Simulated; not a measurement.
# O6Cr2, r2SCAN: a self-consistent calculation at fixed positions

Program: an electronic-structure code (development build), plane waves with its own PAW datasets. The cell is strained, with displaced atoms. It was generated, and needn't be a real material.

## Input

Lengths are in Å, energies in eV and positions fractional. Keys for the starting density, mixing and convergence are left out.

```yaml
crystal:
  lattice:
    - [2.46653244, 4.42802372, -0.06995783]
    - [2.20641804, -4.28244842, -0.05271088]
    - [0.14710512, 0.01157523, -5.61883252]
  atoms:
    - { symbol: O, position: [0.14381265, 0.46330026, 0.75146258] }
    - { symbol: O, position: [0.45955079, 0.14413023, 0.25294676] }
    - { symbol: Cr, position: [0.89921589, 0.10192321, 0.74750235], spin: 3.0 }
    - { symbol: Cr, position: [0.10269236, 0.89838404, 0.25185741], spin: 3.0 }
    - { symbol: O, position: [0.88536855, 0.88177546, 0.00193973] }
    - { symbol: O, position: [0.88013396, 0.88125212, 0.49783681] }
    - { symbol: O, position: [0.66050511, 0.20648513, 0.75061995] }
    - { symbol: O, position: [0.20844066, 0.65796174, 0.25355411] }
kpoints:
  mp_grid: { grid: [4, 5, 3], shift: [0.0, 0.5, 0.0] }
magnetization:
  spin_polarized: true
scf:
  occupations: { method: fermi_dirac }
hamiltonian:
  pseudopotentials: { kind: paw }
  xc: r2scan
basis:
  ecutwfc: 500
```

## Result

- Free energy: -10170.8475 eV per cell, -1271.3559 eV per atom (its zero depends on the PAW datasets)
- Energy extrapolated to zero smearing: -10170.8473 eV per cell
- Valence electrons: 64
- k-points at the start of the run: 31
- Spin: collinear, with every site's spin moment under 0.01 μB

Electrons near each atom are the smooth valence density's integral over a sphere (radii in Å: O 0.95, Cr 1.40). The spheres may overlap, only waves up to 11 Å⁻¹ are summed, and the values aren't ionic charges.

| Atom | Electrons |
|---|---|
| O 1 | 5.87 |
| O 2 | 5.79 |
| Cr 3 | 17.30 |
| Cr 4 | 17.12 |
| O 5 | 5.76 |
| O 6 | 5.79 |
| O 7 | 5.74 |
| O 8 | 5.79 |

Long-wave Fourier components of the smooth valence density, as the integral over the cell of the density times exp(-iG·r), in electrons:

| h k l | d, Å | Re | Im |
|---|---|---|---|
| 0 0 1 | 5.613 | -0.47 | -0.14 |
| 1 -1 0 | 4.349 | 2.56 | -0.03 |
| 1 0 0 | 4.217 | 21.8 | 0.95 |
| 0 1 0 | 4.009 | 21.3 | 1.11 |
| 1 0 1 | 3.452 | -17.9 | 3.76 |
| 1 -1 1 | 3.441 | -24.7 | -0.30 |
| 1 -1 -1 | 3.435 | 24.7 | 0.11 |
| 0 1 1 | 3.333 | 17.3 | -3.77 |
| 1 0 -1 | 3.296 | 17.4 | -3.73 |
| 0 1 -1 | 3.196 | -17.4 | 3.61 |
| 0 0 2 | 2.807 | -25.8 | 0.41 |
| 2 -1 0 | 2.532 | 5.63 | 13.8 |
| 1 -2 0 | 2.397 | 5.41 | -13.2 |
| 1 0 2 | 2.390 | -4.16 | 9.31 |

This state isn't known to be the ground state.
